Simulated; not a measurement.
# Mn2Se2, PBE +U: a self-consistent calculation at fixed positions

Program: an electronic-structure code (development build), plane waves with its own PAW datasets. The cell is a known structure type with other elements put in, at an estimated volume. It was generated, and needn't be a real material.

## Input

Lengths are in Å, energies in eV and positions fractional. Keys for the starting density, mixing and convergence are left out.

```yaml
crystal:
  lattice:
    - [2.614253, 5.228506, 2.614253]
    - [2.614253, 0.0, 2.614253]
    - [-2.614253, 0.0, 2.614253]
  atoms:
    - { symbol: Mn, position: [0.0, 0.0, 0.0], spin: 4.5 }
    - { symbol: Mn, position: [0.5, 0.0, 0.5], spin: -4.5 }
    - { symbol: Se, position: [0.0, 0.5, 0.5], spin: 0.0 }
    - { symbol: Se, position: [0.5, 0.5, 0.0], spin: 0.0 }
kpoints:
  mp_grid: { grid: [4, 6, 5], shift: [0.5, 0.0, 0.0] }
magnetization:
  spin_polarized: true
  magnetic_field: 2.72
scf:
  occupations: { method: fermi_dirac }
hamiltonian:
  pseudopotentials: { kind: paw }
  xc: pbe
  hubbard:
    projectors: all-electron-ortho-atomic
    sites: [{ species: Mn, l: d, u: 5.01, j: 0.77 }]
basis:
  ecutwfc: 420
```

## Result

- Free energy: -18735.0146 eV per cell, -4683.7536 eV per atom (its zero depends on the PAW datasets)
- Energy extrapolated to zero smearing: -18735.0138 eV per cell
- Valence electrons: 62
- k-points at the start of the run: 36
- Spin: collinear
- Total spin moment of the cell: about 0.0 μB

Electrons near each atom are the smooth valence density's integral over a sphere (radii in Å: Mn 1.40, Se 1.40). The spheres may overlap, only waves up to 11 Å⁻¹ are summed, and the values aren't ionic charges. The spin moments are the program's own, from other spheres that don't overlap.

| Atom | Electrons | Spin moment, μB |
|---|---|---|
| Mn 1 | 14.00 | 4.43 |
| Mn 2 | 14.00 | -4.43 |
| Se 3 | 15.35 | 0.04 |
| Se 4 | 15.35 | -0.04 |

Long-wave Fourier components of the smooth valence density, as its integral over the cell times exp(-iG·r), in electrons:

| h k l | d, Å | Re | Im |
|---|---|---|---|
| 0 1 0 | 3.019 | -1.33 | 0.00 |
| 1 0 1 | 3.019 | -1.33 | 0.00 |
| 1 0 -1 | 3.019 | -1.33 | 0.00 |
| 2 1 0 | 3.019 | -1.33 | 0.00 |
| 1 1 -1 | 2.614 | 38.7 | 0.00 |
| 1 1 1 | 2.614 | 38.7 | 0.00 |
| 2 0 0 | 2.614 | 38.7 | 0.00 |
| 1 -1 1 | 1.849 | 28.2 | 0.00 |
| 2 2 0 | 1.849 | 28.2 | 0.00 |
| 0 0 2 | 1.849 | 28.2 | 0.00 |
| 1 -1 -1 | 1.849 | 28.2 | 0.00 |
| 3 1 1 | 1.849 | 28.2 | 0.00 |
| 3 1 -1 | 1.849 | 28.2 | 0.00 |
| 1 2 -1 | 1.577 | -0.44 | 0.00 |

This state isn't known to be the ground state.
